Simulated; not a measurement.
# Au2Ba2S8B2, r2SCAN: a self-consistent calculation at fixed positions

Program: an electronic-structure code (development build), plane waves with its own PAW datasets. The cell is a known structure type with other elements put in, at an estimated volume, with no exact symmetry. It was generated, and needn't be a real material.

## Input

Lengths are in Å, energies in eV and positions fractional. Keys for the starting density, mixing and convergence are left out.

```yaml
crystal:
  lattice:
    - [-0.00835225, 6.01905893, 0.06739298]
    - [7.45627945, -3.01955107, 0.1062665]
    - [1.37360421, -0.08193168, -7.01779865]
  atoms:
    - { symbol: Au, position: [0.4422, 0.910037, 0.245914] }
    - { symbol: Au, position: [0.559478, 0.10041, 0.763626] }
    - { symbol: Ba, position: [0.819124, 0.634314, 0.703732] }
    - { symbol: Ba, position: [0.187815, 0.373862, 0.312244] }
    - { symbol: S, position: [0.33563, 0.679095, 0.550899] }
    - { symbol: S, position: [0.658452, 0.317998, 0.46348] }
    - { symbol: S, position: [0.982624, 0.930638, 0.32611] }
    - { symbol: S, position: [0.023834, 0.074329, 0.678333] }
    - { symbol: S, position: [0.59947, 0.71261, 0.057812] }
    - { symbol: S, position: [0.886554, 0.270896, 0.939672] }
    - { symbol: S, position: [0.406475, 0.283433, 0.938998] }
    - { symbol: S, position: [0.124372, 0.732753, 0.069893] }
    - { symbol: B, position: [0.884123, 0.791633, 0.154162] }
    - { symbol: B, position: [0.104657, 0.190628, 0.858232] }
kpoints:
  mp_grid: { grid: [3, 3, 3], shift: [0.5, 0.5, 0.5] }
magnetization:
  spin_polarized: false
scf:
  occupations: { method: fermi_dirac, width: 0.0221 }
  lower_state_search: "off"
hamiltonian:
  pseudopotentials: { kind: paw }
  xc: r2scan
basis:
  ecutwfc: 500
```

## Result

- Free energy: -45823.2817 eV per cell, -3273.0916 eV per atom (its zero depends on the PAW datasets)
- Energy extrapolated to zero smearing: -45823.2734 eV per cell
- Valence electrons: 112
- k-points at the start of the run: 14
- Spin: not polarised

Electrons near each atom are the smooth valence density's integral over a sphere (radii in Å: Au 1.40, Ba 1.40, S 1.32, B 1.15). The spheres may overlap, only waves up to 11 Å⁻¹ are summed, and the values aren't ionic charges.

| Atom | Electrons |
|---|---|
| Au 1 | 17.66 |
| Au 2 | 17.72 |
| Ba 3 | 7.36 |
| Ba 4 | 7.36 |
| S 5 | 5.22 |
| S 6 | 5.25 |
| S 7 | 5.49 |
| S 8 | 5.59 |
| S 9 | 5.53 |
| S 10 | 5.53 |
| S 11 | 5.48 |
| S 12 | 5.52 |
| B 13 | 3.51 |
| B 14 | 3.58 |

Long-wave Fourier components of the smooth valence density, as its integral over the cell times exp(-iG·r), in electrons:

| h k l | d, Å | Re | Im |
|---|---|---|---|
| 0 1 0 | 7.340 | 20.6 | -0.75 |
| 0 0 1 | 7.041 | 3.90 | 0.42 |
| 0 1 1 | 5.589 | 23.3 | -0.81 |
| 1 0 0 | 5.571 | -17.7 | -0.21 |
| 1 -1 0 | 5.565 | -18.7 | -1.06 |
| 0 1 -1 | 4.691 | -17.1 | 0.35 |
| 1 -1 -1 | 4.563 | -11.1 | -0.91 |
| 1 0 1 | 4.468 | -17.6 | 1.06 |
| 1 0 -1 | 4.276 | 14.5 | 0.80 |
| 1 -1 1 | 4.193 | 10.1 | -0.10 |
| 1 1 0 | 3.799 | -11.3 | 0.70 |
| 1 -2 0 | 3.794 | -16.6 | -1.41 |
| 0 2 0 | 3.670 | -6.73 | -1.15 |
| 1 -2 -1 | 3.569 | -17.2 | -2.10 |

This state isn't known to be the ground state.
